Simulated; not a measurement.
# F6Cr2Pd2, PBE: a self-consistent calculation at fixed positions

Program: an electronic-structure code (development build), plane waves with its own PAW datasets. The cell is a known structure type with other elements put in, at an estimated volume. It was generated, and needn't be a real material.

## Input

Lengths are in Å, energies in eV and positions fractional. Keys for the starting density, mixing and convergence are left out.

```yaml
crystal:
  lattice:
    - [-0.33945159, 5.26912623, 0.0]
    - [2.46633919, 2.63456311, 3.87982145]
    - [2.46633919, 2.63456311, -3.87982145]
  atoms:
    - { symbol: F, position: [0.963, 0.239, 0.239] }
    - { symbol: F, position: [0.037, 0.761, 0.761] }
    - { symbol: F, position: [0.5, 0.2305, 0.7695] }
    - { symbol: F, position: [0.5, 0.7695, 0.2305] }
    - { symbol: F, position: [0.442, 0.278, 0.278] }
    - { symbol: F, position: [0.558, 0.722, 0.722] }
    - { symbol: Cr, position: [0.5, 0.5, 0.5] }
    - { symbol: Pd, position: [0.0, 0.2516, 0.7484] }
    - { symbol: Pd, position: [0.0, 0.7484, 0.2516] }
    - { symbol: Cr, position: [0.5, 0.0, 0.0] }
kpoints:
  mp_grid: { grid: [5, 4, 4], shift: [0.0, 0.0, 0.0] }
magnetization:
  spin_polarized: false
scf:
  occupations: { method: fermi_dirac }
hamiltonian:
  pseudopotentials: { kind: paw }
  xc: pbe
basis:
  ecutwfc: 420
```

## Result

- Free energy: -25544.3882 eV per cell, -2554.4388 eV per atom (its zero depends on the PAW datasets)
- Energy extrapolated to zero smearing: -25544.1362 eV per cell
- Valence electrons: 106
- k-points at the start of the run: 27
- Spin: not polarised

Electrons near each atom are the smooth valence density's integral over a sphere (radii in Å: F 0.96, Cr 1.40, Pd 1.40). The spheres may overlap, only waves up to 11 Å⁻¹ are summed, and the values aren't ionic charges.

| Atom | Electrons |
|---|---|
| F 1 | 6.77 |
| F 2 | 6.77 |
| F 3 | 6.77 |
| F 4 | 6.77 |
| F 5 | 6.82 |
| F 6 | 6.82 |
| Cr 7 | 14.90 |
| Pd 8 | 17.06 |
| Pd 9 | 17.06 |
| Cr 10 | 15.02 |

Long-wave Fourier components of the smooth valence density, as its integral over the cell times exp(-iG·r), in electrons:

| h k l | d, Å | Re | Im |
|---|---|---|---|
| 1 0 1 | 4.359 | -0.44 | 0.00 |
| 1 1 0 | 4.359 | -0.44 | 0.00 |
| 0 0 1 | 4.355 | -0.08 | 0.00 |
| 0 1 0 | 4.355 | -0.08 | 0.00 |
| 0 1 -1 | 3.880 | 6.02 | 0.00 |
| 1 0 0 | 3.849 | -5.22 | 0.00 |
| 1 1 1 | 3.609 | -4.96 | 0.00 |
| 1 1 -1 | 2.732 | -28.9 | 0.00 |
| 1 -1 1 | 2.732 | -28.9 | 0.00 |
| 1 0 2 | 2.642 | -27.7 | 0.00 |
| 1 2 0 | 2.642 | -27.7 | 0.00 |
| 2 1 1 | 2.635 | 30.5 | 0.00 |
| 0 1 1 | 2.631 | 28.7 | 0.00 |
| 1 2 -1 | 2.322 | 4.90 | 0.00 |

This state isn't known to be the ground state.
